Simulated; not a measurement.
# LaZr3, a composed functional: a self-consistent calculation at fixed positions

Program: an electronic-structure code (development build), plane waves with its own PAW datasets. The cell is a known structure type with other elements put in, at an estimated volume. It was generated, and needn't be a real material.

## Input

Lengths are in Å, energies in eV and positions fractional. Keys for the starting density, mixing and convergence are left out.

```yaml
crystal:
  lattice:
    - [0.0, 3.758881, 3.758881]
    - [3.758881, 0.0, 3.758881]
    - [3.758881, 3.758881, 0.0]
  atoms:
    - { symbol: La, position: [0.0, 0.0, 0.0] }
    - { symbol: Zr, position: [0.5, 0.5, 0.5] }
    - { symbol: Zr, position: [0.25, 0.25, 0.25] }
    - { symbol: Zr, position: [0.75, 0.75, 0.75] }
kpoints:
  mp_grid: { grid: [4, 4, 4], shift: [0.0, 0.0, 0.0] }
magnetization:
  spin_polarized: false
scf:
  occupations: { method: fermi_dirac }
  lower_state_search: "off"
hamiltonian:
  pseudopotentials: { kind: paw }
  xc: { exchange: { rpw86: 0.49, slater: 0.51 }, correlation: pbesol }
basis:
  ecutwfc: 420
```

## Result

- Free energy: -18566.6548 eV per cell, -4641.6637 eV per atom (its zero depends on the PAW datasets)
- Energy extrapolated to zero smearing: -18566.5027 eV per cell
- Valence electrons: 47
- k-points at the start of the run: 8
- Spin: not polarised

Electrons near each atom are the smooth valence density's integral over a sphere (radii in Å: La 1.40, Zr 1.40). The spheres may overlap, only waves up to 11 Å⁻¹ are summed, and the values aren't ionic charges.

| Atom | Electrons |
|---|---|
| La 1 | 8.39 |
| Zr 2 | 9.98 |
| Zr 3 | 9.98 |
| Zr 4 | 9.98 |

Long-wave Fourier components of the smooth valence density, as its integral over the cell times exp(-iG·r), in electrons:

| h k l | d, Å | Re | Im |
|---|---|---|---|
| 1 1 1 | 4.340 | -1.76 | 0.00 |
| 0 0 1 | 4.340 | -1.76 | 0.00 |
| 0 1 0 | 4.340 | -1.76 | 0.00 |
| 1 0 0 | 4.340 | -1.76 | 0.00 |
| 0 1 1 | 3.759 | -1.82 | 0.00 |
| 1 0 1 | 3.759 | -1.82 | 0.00 |
| 1 1 0 | 3.759 | -1.82 | 0.00 |
| 0 1 -1 | 2.658 | 18.2 | 0.00 |
| 1 0 -1 | 2.658 | 18.2 | 0.00 |
| 1 1 2 | 2.658 | 18.2 | 0.00 |
| 1 2 1 | 2.658 | 18.2 | 0.00 |
| 1 -1 0 | 2.658 | 18.2 | 0.00 |
| 2 1 1 | 2.658 | 18.2 | 0.00 |
| 0 1 2 | 2.267 | -1.82 | 0.00 |

This state isn't known to be the ground state.
